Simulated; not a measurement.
# Ba, r2SCAN: a self-consistent calculation at fixed positions

Program: an electronic-structure code (development build), plane waves with its own PAW datasets. The system is an isolated atom, molecule or cluster in a periodic box.

## Input

Lengths are in Å, energies in eV and positions fractional. Keys for the starting density, mixing and convergence are left out.

```yaml
crystal:
  lattice:
    - [11.395402, 0.0, 0.0]
    - [0.0, 9.129362, 0.0]
    - [0.0, 0.0, 11.962769]
  atoms:
    - { symbol: Ba, position: [0.302804, 0.440169, 0.422323] }
kpoints:
  mp_grid: { grid: [1, 1, 1], shift: [0.0, 0.0, 0.0] }
magnetization:
  spin_polarized: false
scf:
  occupations: { method: cold, width: 0.0471 }
  lower_state_search: "off"
hamiltonian:
  pseudopotentials: { kind: paw }
  xc: r2scan
basis:
  ecutwfc: 500
```

## Result

- Free energy: -5962.5319 eV per cell, -5962.5319 eV per atom (its zero depends on the PAW datasets)
- Energy extrapolated to zero smearing: -5962.5319 eV per cell
- Valence electrons: 10
- k-points at the start of the run: 1
- Spin: not polarised

Electrons near each atom are the smooth valence density's integral over a sphere (radii in Å: Ba 1.40). The spheres may overlap, only waves up to 11 Å⁻¹ are summed, and the values aren't ionic charges.

| Atom | Electrons |
|---|---|
| Ba 1 | 7.18 |

Long-wave Fourier components of the smooth valence density, as its integral over the cell times exp(-iG·r), in electrons:

| h k l | d, Å | Re | Im |
|---|---|---|---|
| 0 0 1 | 11.963 | -7.96 | -4.23 |
| 1 0 0 | 11.395 | -2.90 | -8.43 |
| 0 1 0 | 9.129 | -7.74 | -3.05 |
| 1 0 1 | 8.251 | -1.27 | 8.03 |
| 1 0 -1 | 8.251 | 5.94 | 5.55 |
| 0 1 1 | 7.257 | 4.96 | 5.81 |
| 0 1 -1 | 7.257 | 7.59 | -0.85 |
| 1 1 0 | 7.125 | -0.33 | 7.57 |
| 1 -1 0 | 7.125 | 4.92 | 5.75 |
| 1 1 1 | 6.121 | 3.56 | -6.04 |
| 1 1 -1 | 6.121 | -3.01 | -6.33 |
| 1 -1 1 | 6.121 | -1.53 | -6.84 |
| 1 -1 -1 | 6.121 | -6.52 | -2.57 |
| 0 0 2 | 5.981 | 3.91 | 5.78 |

This state isn't known to be the ground state.
